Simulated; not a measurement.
# W2C2, PBEsol with spin-orbit coupling: a self-consistent calculation at fixed positions

Program: an electronic-structure code (development build), plane waves with its own PAW datasets. The cell is strained, with displaced atoms. It was generated, and needn't be a real material.

## Input

Lengths are in Å, energies in eV and positions fractional. Keys for the starting density, mixing and convergence are left out.

```yaml
crystal:
  lattice:
    - [2.944964, -0.000826, 0.001919]
    - [-1.471316, 2.542784, 2.890191]
    - [1.475078, -2.537063, 2.887056]
  atoms:
    - { symbol: W, position: [0.993649, 0.996229, 0.001355], spin: 1, spin_axis: [0.35831, -0.61628, 0.70129] }
    - { symbol: W, position: [0.013933, 0.50308, 0.498966], spin: 1, spin_axis: [0.35831, -0.61628, 0.70129] }
    - { symbol: C, position: [0.644268, 0.403289, 0.077198] }
    - { symbol: C, position: [0.639339, 0.910201, 0.589954] }
kpoints:
  mp_grid: { grid: [7, 5, 5], shift: [0.0, 0.5, 0.0] }
magnetization:
  noncollinear: true
  spin_orbit: true
scf:
  occupations: { method: fermi_dirac }
hamiltonian:
  pseudopotentials: { kind: paw_fr }
  xc: pbesol
basis:
  ecutwfc: 420
```

## Result

- Free energy: -21055.4944 eV per cell, -5263.8736 eV per atom (its zero depends on the PAW datasets)
- Energy extrapolated to zero smearing: -21055.4826 eV per cell
- Valence electrons: 36
- k-points at the start of the run: 175
- Spin: spinor wavefunctions, with every site's spin moment under 0.01 μB

Electrons near each atom are the smooth valence density's integral over a sphere (radii in Å: W 1.40, C 1.06). The spheres may overlap, only waves up to 11 Å⁻¹ are summed, and the values aren't ionic charges.

| Atom | Electrons |
|---|---|
| W 1 | 12.86 |
| W 2 | 12.83 |
| C 3 | 3.99 |
| C 4 | 3.99 |

Long-wave Fourier components of the smooth valence density, as its integral over the cell times exp(-iG·r), in electrons:

| h k l | d, Å | Re | Im |
|---|---|---|---|
| 0 1 0 | 3.818 | 0.07 | 0.29 |
| 0 0 1 | 3.811 | 0.12 | 0.07 |
| 0 1 1 | 2.889 | 9.46 | -0.28 |
| 1 0 1 | 2.625 | -0.08 | 0.69 |
| 1 -1 0 | 2.622 | -0.14 | 0.51 |
| 1 -1 1 | 2.548 | 10.2 | -3.74 |
| 1 0 0 | 2.547 | 9.32 | 2.61 |
| 0 1 -1 | 2.539 | 10.0 | -3.31 |
| 1 1 1 | 1.913 | 8.44 | -1.73 |
| 1 0 2 | 1.911 | 7.76 | 1.83 |
| 1 -2 0 | 1.911 | 8.01 | 1.70 |
| 0 2 0 | 1.909 | 7.80 | 2.01 |
| 1 -1 -1 | 1.908 | 8.19 | -1.90 |
| 0 0 2 | 1.905 | 8.01 | -1.85 |

This state isn't known to be the ground state.
